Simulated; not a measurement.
# NbO3K, r2SCAN: a self-consistent calculation at fixed positions

Program: an electronic-structure code (development build), plane waves with its own PAW datasets. The cell is disordered. It was generated, and needn't be a real material.

## Input

Lengths are in Å, energies in eV and positions fractional. Keys for the starting density, mixing and convergence are left out.

```yaml
crystal:
  lattice:
    - [3.395437, -0.43038, -0.453175]
    - [0.49837, 4.237568, 0.283547]
    - [0.899051, 0.056154, 4.839271]
  atoms:
    - { symbol: Nb, position: [0.026324, 0.689173, 0.059549] }
    - { symbol: O, position: [0.746695, 0.650919, 0.48722] }
    - { symbol: K, position: [0.405668, 0.153501, 0.415845] }
    - { symbol: O, position: [0.173035, 0.625559, 0.621339] }
    - { symbol: O, position: [0.634328, 0.076639, 0.897298] }
kpoints:
  mp_grid: { grid: [5, 4, 4], shift: [0.5, 0.0, 0.5] }
magnetization:
  spin_polarized: true
scf:
  occupations: { method: fermi_dirac }
hamiltonian:
  pseudopotentials: { kind: paw }
  xc: r2scan
basis:
  ecutwfc: 500
```

## Result

- Free energy: -7806.2955 eV per cell, -1561.2591 eV per atom (its zero depends on the PAW datasets)
- Energy extrapolated to zero smearing: -7806.2733 eV per cell
- Valence electrons: 40
- k-points at the start of the run: 40
- Spin: collinear
- Total spin moment of the cell: about 2.0 μB

Electrons near each atom are the smooth valence density's integral over a sphere (radii in Å: Nb 1.40, O 0.95, K 1.40). The spheres may overlap, only waves up to 11 Å⁻¹ are summed, and the values aren't ionic charges. The spin moments are the program's own, from other spheres that don't overlap.

| Atom | Electrons | Spin moment, μB |
|---|---|---|
| Nb 1 | 10.94 | 1.09 |
| O 2 | 5.54 | 0.01 |
| K 3 | 8.05 | 0.02 |
| O 4 | 5.53 | -0.02 |
| O 5 | 5.47 | -0.07 |

Long-wave Fourier components of the smooth valence density, as the integral over the cell of the density times exp(-iG·r), in electrons:

| h k l | d, Å | Re | Im |
|---|---|---|---|
| 0 0 1 | 4.892 | -1.89 | -0.35 |
| 0 1 0 | 4.255 | -1.53 | 8.40 |
| 1 0 0 | 3.447 | 1.55 | -0.19 |
| 0 1 1 | 3.380 | 2.87 | 2.37 |
| 0 1 -1 | 3.064 | 3.54 | 2.17 |
| 1 0 1 | 2.889 | 5.09 | 1.93 |
| 1 0 -1 | 2.753 | 6.06 | 2.95 |
| 1 -1 0 | 2.709 | -7.58 | -9.31 |
| 1 1 0 | 2.649 | -8.39 | 12.6 |
| 0 0 2 | 2.446 | 10.7 | 0.52 |
| 1 1 1 | 2.435 | 1.34 | 8.89 |
| 1 -1 -1 | 2.393 | -0.33 | 5.34 |
| 1 -1 1 | 2.347 | -10.9 | -2.05 |
| 1 1 -1 | 2.237 | 5.27 | 2.93 |

This state isn't known to be the ground state.
